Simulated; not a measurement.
# Pr6In2O2, PBE: a self-consistent calculation at fixed positions

Program: an electronic-structure code (development build), plane waves with its own PAW datasets. The cell is disordered. It was generated, and needn't be a real material.

## Input

Lengths are in Å, energies in eV and positions fractional. Keys for the starting density, mixing and convergence are left out.

```yaml
crystal:
  lattice:
    - [7.307681, 0.011654, 0.057038]
    - [1.030527, 5.521156, 0.486049]
    - [-0.531003, 0.751795, 6.317513]
  atoms:
    - { symbol: Pr, position: [0.578085, 0.18484, 0.388029] }
    - { symbol: Pr, position: [0.256179, 0.481732, 0.633097] }
    - { symbol: Pr, position: [0.474797, 0.890567, 0.850753] }
    - { symbol: Pr, position: [0.97148, 0.026089, 0.1815] }
    - { symbol: Pr, position: [0.793133, 0.601503, 0.544219] }
    - { symbol: Pr, position: [0.021479, 0.02257, 0.686738] }
    - { symbol: In, position: [0.832175, 0.591905, 0.086632] }
    - { symbol: In, position: [0.253794, 0.494475, 0.094417] }
    - { symbol: O, position: [0.447866, 0.77443, 0.428921] }
    - { symbol: O, position: [0.746536, 0.305489, 0.876422] }
kpoints:
  mp_grid: { grid: [3, 4, 3], shift: [0.5, 0.5, 0.0] }
magnetization:
  spin_polarized: false
scf:
  occupations: { method: fermi_dirac }
  lower_state_search: "off"
hamiltonian:
  pseudopotentials: { kind: paw }
  xc: pbe
basis:
  ecutwfc: 420
```

## Result

- Free energy: -53935.7609 eV per cell, -5393.5761 eV per atom (its zero depends on the PAW datasets)
- Energy extrapolated to zero smearing: -53934.6703 eV per cell
- Valence electrons: 116
- k-points at the start of the run: 18
- Spin: not polarised

Electrons near each atom are the smooth valence density's integral over a sphere (radii in Å: Pr 1.40, In 1.40, O 0.95). The spheres may overlap, only waves up to 11 Å⁻¹ are summed, and the values aren't ionic charges.

| Atom | Electrons |
|---|---|
| Pr 1 | 10.55 |
| Pr 2 | 10.57 |
| Pr 3 | 10.50 |
| Pr 4 | 10.54 |
| Pr 5 | 10.58 |
| Pr 6 | 10.62 |
| In 7 | 11.65 |
| In 8 | 11.58 |
| O 9 | 5.47 |
| O 10 | 5.48 |

Long-wave Fourier components of the smooth valence density, as its integral over the cell times exp(-iG·r), in electrons:

| h k l | d, Å | Re | Im |
|---|---|---|---|
| 1 0 0 | 7.135 | 3.68 | 5.88 |
| 0 0 1 | 6.233 | -0.65 | 1.78 |
| 0 1 0 | 5.424 | -7.68 | 4.78 |
| 1 0 -1 | 4.983 | 2.20 | 0.92 |
| 1 1 0 | 4.815 | 1.42 | 2.05 |
| 0 1 1 | 4.579 | -5.55 | 4.45 |
| 1 0 1 | 4.451 | 12.2 | -2.25 |
| 1 1 1 | 4.018 | 7.99 | -1.21 |
| 1 -1 0 | 3.949 | 0.34 | 4.87 |
| 0 1 -1 | 3.733 | -3.05 | -3.02 |
| 1 -1 -1 | 3.708 | 0.70 | 5.02 |
| 1 1 -1 | 3.632 | -9.68 | -1.96 |
| 2 0 0 | 3.568 | -3.56 | 12.0 |
| 2 1 0 | 3.305 | 27.8 | -6.47 |

This state isn't known to be the ground state.
